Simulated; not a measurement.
# Ba3Pb3Na3, PBE: a self-consistent calculation at fixed positions

Program: an electronic-structure code (development build), plane waves with its own PAW datasets. The cell is a known structure type with other elements put in, at an estimated volume. It was generated, and needn't be a real material.

## Input

Lengths are in Å, energies in eV and positions fractional. Keys for the starting density, mixing and convergence are left out.

```yaml
crystal:
  lattice:
    - [4.257703, 7.374553, 0.0]
    - [-4.257703, 7.374553, 0.0]
    - [0.0, 0.0, 5.046203]
  atoms:
    - { symbol: Ba, position: [0.4195, 0.5805, 0.0] }
    - { symbol: Ba, position: [0.5805, 0.0, 0.0] }
    - { symbol: Ba, position: [0.0, 0.4195, 0.0] }
    - { symbol: Pb, position: [0.0, 0.0, 0.0] }
    - { symbol: Na, position: [0.241, 0.0, 0.5] }
    - { symbol: Na, position: [0.0, 0.759, 0.5] }
    - { symbol: Na, position: [0.759, 0.241, 0.5] }
    - { symbol: Pb, position: [0.6667, 0.6666, 0.5] }
    - { symbol: Pb, position: [0.3333, 0.3334, 0.5] }
kpoints:
  mp_grid: { grid: [3, 3, 4], shift: [0.0, 0.0, 0.0] }
magnetization:
  spin_polarized: false
scf:
  occupations: { method: fermi_dirac }
  lower_state_search: "off"
hamiltonian:
  pseudopotentials: { kind: paw }
  xc: pbe
basis:
  ecutwfc: 420
```

## Result

- Free energy: -58030.3472 eV per cell, -6447.8164 eV per atom (its zero depends on the PAW datasets)
- Energy extrapolated to zero smearing: -58030.1931 eV per cell
- Valence electrons: 99
- k-points at the start of the run: 12
- Spin: not polarised

Electrons near each atom are the smooth valence density's integral over a sphere (radii in Å: Ba 1.40, Pb 1.40, Na 1.40). The spheres may overlap, only waves up to 11 Å⁻¹ are summed, and the values aren't ionic charges.

| Atom | Electrons |
|---|---|
| Ba 1 | 7.37 |
| Ba 2 | 7.37 |
| Ba 3 | 7.37 |
| Pb 4 | 12.09 |
| Na 5 | 8.31 |
| Na 6 | 8.31 |
| Na 7 | 8.31 |
| Pb 8 | 12.12 |
| Pb 9 | 12.12 |

Long-wave Fourier components of the smooth valence density, as its integral over the cell times exp(-iG·r), in electrons:

| h k l | d, Å | Re | Im |
|---|---|---|---|
| 0 1 0 | 7.375 | 3.25 | 0.00 |
| 1 0 0 | 7.375 | 3.26 | 0.00 |
| 1 1 0 | 7.375 | 3.26 | 0.00 |
| 0 0 1 | 5.046 | -15.2 | 0.00 |
| 1 2 0 | 4.258 | 16.9 | -4.07 |
| 1 -1 0 | 4.258 | 16.9 | -4.07 |
| 2 1 0 | 4.258 | 16.9 | 4.07 |
| 0 1 1 | 4.165 | 7.55 | 0.00 |
| 0 1 -1 | 4.165 | 7.55 | 0.00 |
| 1 0 1 | 4.165 | 7.54 | 0.00 |
| 1 0 -1 | 4.165 | 7.54 | 0.00 |
| 1 1 1 | 4.165 | 7.54 | 0.00 |
| 1 1 -1 | 4.165 | 7.54 | 0.00 |
| 0 2 0 | 3.687 | 2.56 | 0.00 |

This state isn't known to be the ground state.
